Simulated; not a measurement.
# TmNi4Bi, a composed functional: a self-consistent calculation at fixed positions

Program: an electronic-structure code (development build), plane waves with its own PAW datasets. The cell is a known structure type with other elements put in, at an estimated volume. It was generated, and needn't be a real material.

## Input

Lengths are in Å, energies in eV and positions fractional. Keys for the starting density, mixing and convergence are left out.

```yaml
crystal:
  lattice:
    - [0.0, 3.61445776, 3.61445776]
    - [3.61445776, 0.0, 3.61445776]
    - [3.61445776, 3.61445776, 0.0]
  atoms:
    - { symbol: Tm, position: [0.0, 0.0, 0.0] }
    - { symbol: Ni, position: [0.623, 0.623, 0.623] }
    - { symbol: Ni, position: [0.131, 0.623, 0.623] }
    - { symbol: Ni, position: [0.623, 0.623, 0.131] }
    - { symbol: Ni, position: [0.623, 0.131, 0.623] }
    - { symbol: Bi, position: [0.25, 0.25, 0.25] }
kpoints:
  mp_grid: { grid: [4, 4, 4], shift: [0.0, 0.0, 0.0] }
magnetization:
  spin_polarized: false
scf:
  occupations: { method: fermi_dirac }
  lower_state_search: "off"
hamiltonian:
  pseudopotentials: { kind: paw }
  xc:
    exchange: { pbe: { weight: 1.0, kappa: 1.06, mu: 0.1918 } }
    correlation: pbe
basis:
  ecutwfc: 420
```

## Result

- Free energy: -48556.5049 eV per cell, -8092.7508 eV per atom (its zero depends on the PAW datasets)
- Energy extrapolated to zero smearing: -48556.2239 eV per cell
- Valence electrons: 110
- k-points at the start of the run: 8
- Spin: not polarised

Electrons near each atom are the smooth valence density's integral over a sphere (radii in Å: Tm 1.40, Ni 1.38, Bi 1.40). The spheres may overlap, only waves up to 11 Å⁻¹ are summed, and the values aren't ionic charges.

| Atom | Electrons |
|---|---|
| Tm 1 | 21.03 |
| Ni 2 | 17.70 |
| Ni 3 | 17.70 |
| Ni 4 | 17.70 |
| Ni 5 | 17.70 |
| Bi 6 | 12.98 |

Long-wave Fourier components of the smooth valence density, as its integral over the cell times exp(-iG·r), in electrons:

| h k l | d, Å | Re | Im |
|---|---|---|---|
| 0 0 1 | 4.174 | -4.22 | 10.6 |
| 0 1 0 | 4.174 | -4.22 | 10.6 |
| 1 0 0 | 4.174 | -4.22 | 10.6 |
| 1 1 1 | 4.174 | -4.22 | -10.6 |
| 0 1 1 | 3.615 | 9.44 | 0.00 |
| 1 0 1 | 3.615 | 9.44 | 0.00 |
| 1 1 0 | 3.615 | 9.44 | 0.00 |
| 0 1 -1 | 2.556 | 20.7 | 0.00 |
| 1 0 -1 | 2.556 | 20.7 | 0.00 |
| 1 1 2 | 2.556 | 20.7 | 0.00 |
| 1 2 1 | 2.556 | 20.7 | 0.00 |
| 1 -1 0 | 2.556 | 20.7 | 0.00 |
| 2 1 1 | 2.556 | 20.7 | 0.00 |
| 0 1 2 | 2.180 | 28.2 | 21.1 |

This state isn't known to be the ground state.
